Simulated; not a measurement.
# Ca5Tl5O3TiLa, PBE: a self-consistent calculation at fixed positions

Program: an electronic-structure code (development build), plane waves with its own PAW datasets. The cell is a stack of two films. It was generated, and needn't be a real material.

## Input

Lengths are in Å, energies in eV and positions fractional. Keys for the starting density, mixing and convergence are left out.

```yaml
crystal:
  lattice:
    - [4.060339, 0.018318, -8.1e-05]
    - [0.022076, 4.726969, 0.080373]
    - [-0.000408, 0.335146, 20.42668]
  atoms:
    - { symbol: Ca, position: [0.153044, 0.858581, 0.076908] }
    - { symbol: Ca, position: [0.134486, 0.437037, 0.239169] }
    - { symbol: Ca, position: [0.085564, 0.867773, 0.398274] }
    - { symbol: Ca, position: [0.115976, 0.392743, 0.554448] }
    - { symbol: Ca, position: [0.113293, 0.862701, 0.725158] }
    - { symbol: Tl, position: [0.635193, 0.406938, 0.084719] }
    - { symbol: Tl, position: [0.671899, 0.889296, 0.231784] }
    - { symbol: Tl, position: [0.648242, 0.403383, 0.401716] }
    - { symbol: Tl, position: [0.647491, 0.881019, 0.570846] }
    - { symbol: Tl, position: [0.621935, 0.381977, 0.723621] }
    - { symbol: O, position: [0.957257, 0.387387, 0.863493] }
    - { symbol: O, position: [0.019688, 0.899451, 0.95825] }
    - { symbol: O, position: [0.497621, 0.364374, 0.939475] }
    - { symbol: Ti, position: [0.957834, 0.377986, 0.950747] }
    - { symbol: La, position: [0.462443, 0.875536, 0.867751] }
kpoints:
  mp_grid: { grid: [5, 4, 1], shift: [0.5, 0.5, 0.0] }
magnetization:
  spin_polarized: false
scf:
  occupations: { method: fermi_dirac }
  lower_state_search: "off"
hamiltonian:
  pseudopotentials: { kind: paw }
  xc: pbe
basis:
  ecutwfc: 420
```

## Result

- Free energy: -76763.2590 eV per cell, -5117.5506 eV per atom (its zero depends on the PAW datasets)
- Energy extrapolated to zero smearing: -76763.0806 eV per cell
- Valence electrons: 156
- k-points at the start of the run: 10
- Spin: not polarised

Electrons near each atom are the smooth valence density's integral over a sphere (radii in Å: Ca 1.40, Tl 1.40, O 0.95, Ti 1.40, La 1.40). The spheres may overlap, only waves up to 11 Å⁻¹ are summed, and the values aren't ionic charges.

| Atom | Electrons |
|---|---|
| Ca 1 | 8.47 |
| Ca 2 | 8.44 |
| Ca 3 | 8.44 |
| Ca 4 | 8.41 |
| Ca 5 | 8.48 |
| Tl 6 | 11.38 |
| Tl 7 | 11.35 |
| Tl 8 | 11.35 |
| Tl 9 | 11.33 |
| Tl 10 | 11.34 |
| O 11 | 5.61 |
| O 12 | 5.54 |
| O 13 | 5.65 |
| Ti 14 | 11.52 |
| La 15 | 8.08 |

Long-wave Fourier components of the smooth valence density, as its integral over the cell times exp(-iG·r), in electrons:

| h k l | d, Å | Re | Im |
|---|---|---|---|
| 0 0 1 | 20.418 | 12.8 | 4.06 |
| 0 0 2 | 10.209 | 8.08 | 4.99 |
| 0 0 3 | 6.806 | 4.51 | 6.99 |
| 0 0 4 | 5.104 | 1.57 | 11.1 |
| 0 1 0 | 4.725 | -12.1 | -1.30 |
| 0 1 1 | 4.637 | -0.66 | -6.23 |
| 0 1 -1 | 4.570 | -10.2 | -6.22 |
| 0 1 2 | 4.344 | 1.89 | -11.4 |
| 0 1 -2 | 4.234 | -11.2 | -1.63 |
| 0 0 5 | 4.084 | -0.61 | 11.0 |
| 1 0 0 | 4.060 | 4.81 | 13.7 |
| 1 0 -1 | 3.982 | 3.91 | -2.79 |
| 1 0 1 | 3.982 | 7.44 | -2.67 |
| 0 1 3 | 3.943 | -2.74 | 1.46 |

This state isn't known to be the ground state.
